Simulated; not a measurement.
# CHf, PBEsol: a self-consistent calculation at fixed positions

Program: an electronic-structure code (development build), plane waves with its own PAW datasets. The cell matches entry 9008641 of the Crystallography Open Database, at 1.164 times its volume per atom.

## Input

Lengths are in Å, energies in eV and positions fractional. Keys for the starting density, mixing and convergence are left out.

```yaml
crystal:
  lattice:
    - [0.0, 2.344479, 2.344479]
    - [2.344479, 0.0, 2.344479]
    - [2.344479, 2.344479, 0.0]
  atoms:
    - { symbol: C, position: [0.0, 0.0, 0.0], spin: 0.5 }
    - { symbol: Hf, position: [0.5, 0.5, 0.5], spin: 0.5 }
kpoints:
  mp_grid: { grid: [7, 7, 7], shift: [0.0, 0.0, 0.0] }
magnetization:
  spin_polarized: true
scf:
  occupations: { method: fermi_dirac, width: 0.0658 }
hamiltonian:
  pseudopotentials: { kind: paw }
  xc: pbesol
basis:
  ecutwfc: 420
total_charge: 1.0
```

## Result

- Free energy: -15865.1304 eV per cell, -7932.5652 eV per atom (its zero depends on the PAW datasets)
- Energy extrapolated to zero smearing: -15865.1224 eV per cell
- Valence electrons: 29
- k-points at the start of the run: 20
- Spin: collinear, with every site's spin moment under 0.01 μB

Electrons near each atom are the smooth valence density's integral over a sphere (radii in Å: C 1.06, Hf 1.40). The spheres may overlap, only waves up to 11 Å⁻¹ are summed, and the values aren't ionic charges.

| Atom | Electrons |
|---|---|
| C 1 | 3.56 |
| Hf 2 | 23.78 |

Long-wave Fourier components of the smooth valence density, as its integral over the cell times exp(-iG·r), in electrons:

| h k l | d, Å | Re | Im |
|---|---|---|---|
| 0 0 1 | 2.707 | -14.1 | 0.00 |
| 0 1 0 | 2.707 | -14.1 | 0.00 |
| 1 0 0 | 2.707 | -14.1 | 0.00 |
| 1 1 1 | 2.707 | -14.1 | 0.00 |
| 0 1 1 | 2.345 | 15.9 | 0.00 |
| 1 0 1 | 2.345 | 15.9 | 0.00 |
| 1 1 0 | 2.345 | 15.9 | 0.00 |
| 1 2 1 | 1.658 | 9.96 | 0.00 |
| 2 1 1 | 1.658 | 9.96 | 0.00 |
| 0 1 -1 | 1.658 | 9.96 | 0.00 |
| 1 0 -1 | 1.658 | 9.96 | 0.00 |
| 1 1 2 | 1.658 | 9.96 | 0.00 |
| 1 -1 0 | 1.658 | 9.96 | 0.00 |
| 0 1 2 | 1.414 | -6.65 | 0.00 |

This state isn't known to be the ground state.
